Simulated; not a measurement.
# Ni3Se2Ga2, PBE with spin-orbit coupling: a self-consistent calculation at fixed positions

Program: an electronic-structure code (development build), plane waves with its own PAW datasets. The cell is a known structure type with other elements put in, at an estimated volume. It was generated, and needn't be a real material.

## Input

Lengths are in Å, energies in eV and positions fractional. Keys for the starting density, mixing and convergence are left out.

```yaml
crystal:
  lattice:
    - [2.639567, 4.571859, 0.0]
    - [-2.639567, 4.571859, 0.0]
    - [0.0, -3.047906, 4.475802]
  atoms:
    - { symbol: Ni, position: [0.0, 0.0, 0.5], spin: 2, spin_axis: [0.0, -0.56286, 0.82655] }
    - { symbol: Ni, position: [0.5, 0.0, 0.5], spin: -2, spin_axis: [0.0, -0.56286, 0.82655] }
    - { symbol: Ni, position: [0.0, 0.5, 0.5], spin: 2, spin_axis: [0.0, -0.56286, 0.82655] }
    - { symbol: Se, position: [0.2809, 0.2809, 0.8427] }
    - { symbol: Se, position: [0.7191, 0.7191, 0.1573] }
    - { symbol: Ga, position: [0.5, 0.5, 0.5] }
    - { symbol: Ga, position: [0.0, 0.0, 0.0] }
kpoints:
  mp_grid: { grid: [4, 4, 4], shift: [0.0, 0.0, 0.5] }
magnetization:
  noncollinear: true
  spin_orbit: true
scf:
  occupations: { method: cold, width: 0.0209 }
hamiltonian:
  pseudopotentials: { kind: paw_fr }
  xc: pbe
basis:
  ecutwfc: 420
```

## Result

- Free energy: -36026.2613 eV per cell, -5146.6088 eV per atom (its zero depends on the PAW datasets)
- Energy extrapolated to zero smearing: -36026.2612 eV per cell
- Valence electrons: 112
- k-points at the start of the run: 32
- Spin: spinor wavefunctions
- Total spin moment of the cell: about (0.0, 0.0, 0.3) μB

Electrons near each atom are the smooth valence density's integral over a sphere (radii in Å: Ni 1.38, Se 1.40, Ga 1.40). The spheres may overlap, only waves up to 11 Å⁻¹ are summed, and the values aren't ionic charges. The spin moments are the program's own, under a smooth weight round each atom that overlaps its neighbours', so an atom can show some of a neighbour's spin and they needn't add up to the total.

| Atom | Electrons | Spin moment (x, y, z), μB |
|---|---|---|
| Ni 1 | 18.20 | 0.00, -0.01, 0.09 |
| Ni 2 | 18.20 | 0.01, -0.01, 0.09 |
| Ni 3 | 18.20 | 0.01, -0.01, 0.09 |
| Se 4 | 15.56 | 0.00, 0.00, 0.01 |
| Se 5 | 15.56 | 0.00, 0.00, 0.01 |
| Ga 6 | 11.91 | 0.00, 0.00, 0.00 |
| Ga 7 | 11.85 | 0.00, 0.00, 0.00 |

Long-wave Fourier components of the smooth valence density, as its integral over the cell times exp(-iG·r), in electrons:

| h k l | d, Å | Re | Im |
|---|---|---|---|
| 0 0 1 | 4.476 | -32.7 | 0.00 |
| 0 1 0 | 4.328 | 10.5 | 0.00 |
| 1 0 0 | 4.328 | 10.5 | 0.00 |
| 1 1 -1 | 4.328 | 10.5 | 0.00 |
| 0 1 -1 | 3.779 | -17.6 | 0.00 |
| 1 0 -1 | 3.779 | -17.6 | 0.00 |
| 1 1 0 | 3.779 | -17.6 | 0.00 |
| 0 1 1 | 2.706 | 18.5 | 0.00 |
| 1 0 1 | 2.706 | 18.5 | 0.00 |
| 1 1 -2 | 2.706 | 18.5 | 0.00 |
| 1 -1 0 | 2.640 | 23.9 | 0.00 |
| 1 2 -1 | 2.640 | 23.9 | 0.00 |
| 2 1 -1 | 2.640 | 23.9 | 0.00 |
| 0 1 -2 | 2.316 | -3.15 | 0.00 |

This state isn't known to be the ground state.
